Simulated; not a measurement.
# Mg4Li4Sn4, r2SCAN: a self-consistent calculation at fixed positions

Program: an electronic-structure code (development build), plane waves with its own PAW datasets. The cell is a known structure type with other elements put in, then strained and with its atoms displaced. It was generated, and needn't be a real material.

## Input

Lengths are in Å, energies in eV and positions fractional. Keys for the starting density, mixing and convergence are left out.

```yaml
crystal:
  lattice:
    - [8.21142, 0.024458, 0.022567]
    - [0.011982, 4.05516, -0.012416]
    - [0.015807, -0.017753, 5.776219]
  atoms:
    - { symbol: Mg, position: [0.134819, 0.238328, 0.024473] }
    - { symbol: Mg, position: [0.351921, 0.740724, 0.515659] }
    - { symbol: Mg, position: [0.642384, 0.254114, 0.472635] }
    - { symbol: Mg, position: [0.853387, 0.749193, 0.980614] }
    - { symbol: Li, position: [0.098232, 0.228116, 0.521491] }
    - { symbol: Li, position: [0.409606, 0.779985, 0.017715] }
    - { symbol: Li, position: [0.605202, 0.266126, 0.960777] }
    - { symbol: Li, position: [0.906751, 0.754334, 0.466579] }
    - { symbol: Sn, position: [0.386239, 0.261488, 0.271743] }
    - { symbol: Sn, position: [0.124697, 0.748125, 0.754435] }
    - { symbol: Sn, position: [0.881085, 0.253963, 0.23089] }
    - { symbol: Sn, position: [0.613467, 0.759389, 0.746407] }
kpoints:
  mp_grid: { grid: [3, 5, 3], shift: [0.5, 0.5, 0.5] }
magnetization:
  spin_polarized: false
scf:
  occupations: { method: fermi_dirac }
  lower_state_search: "off"
hamiltonian:
  pseudopotentials: { kind: paw }
  xc: r2scan
basis:
  ecutwfc: 500
```

## Result

- Free energy: -32673.6425 eV per cell, -2722.8035 eV per atom (its zero depends on the PAW datasets)
- Energy extrapolated to zero smearing: -32673.5507 eV per cell
- Valence electrons: 108
- k-points at the start of the run: 23
- Spin: not polarised

Electrons near each atom are the smooth valence density's integral over a sphere (radii in Å: Mg 1.40, Li 1.40, Sn 1.40). The spheres may overlap, only waves up to 11 Å⁻¹ are summed, and the values aren't ionic charges.

| Atom | Electrons |
|---|---|
| Mg 1 | 9.50 |
| Mg 2 | 9.65 |
| Mg 3 | 9.55 |
| Mg 4 | 9.54 |
| Li 5 | 3.34 |
| Li 6 | 3.36 |
| Li 7 | 3.39 |
| Li 8 | 3.29 |
| Sn 9 | 12.80 |
| Sn 10 | 12.81 |
| Sn 11 | 12.86 |
| Sn 12 | 12.81 |

Long-wave Fourier components of the smooth valence density, as its integral over the cell times exp(-iG·r), in electrons:

| h k l | d, Å | Re | Im |
|---|---|---|---|
| 1 0 0 | 8.211 | -0.44 | 0.02 |
| 0 0 1 | 5.776 | -0.14 | -0.59 |
| 1 0 1 | 4.737 | 16.4 | 1.87 |
| 1 0 -1 | 4.712 | 14.7 | 2.95 |
| 2 0 0 | 4.106 | -0.31 | -0.59 |
| 0 1 0 | 4.055 | -0.08 | -0.02 |
| 1 1 0 | 3.644 | 1.78 | -0.50 |
| 1 -1 0 | 3.627 | -0.37 | 0.51 |
| 2 0 1 | 3.355 | 33.7 | -1.02 |
| 2 0 -1 | 3.338 | -32.3 | 0.38 |
| 0 1 -1 | 3.329 | 39.3 | -0.91 |
| 0 1 1 | 3.309 | -37.0 | 1.34 |
| 1 1 -1 | 3.087 | -17.0 | -2.37 |
| 1 -1 1 | 3.083 | 15.0 | 0.21 |

This state isn't known to be the ground state.
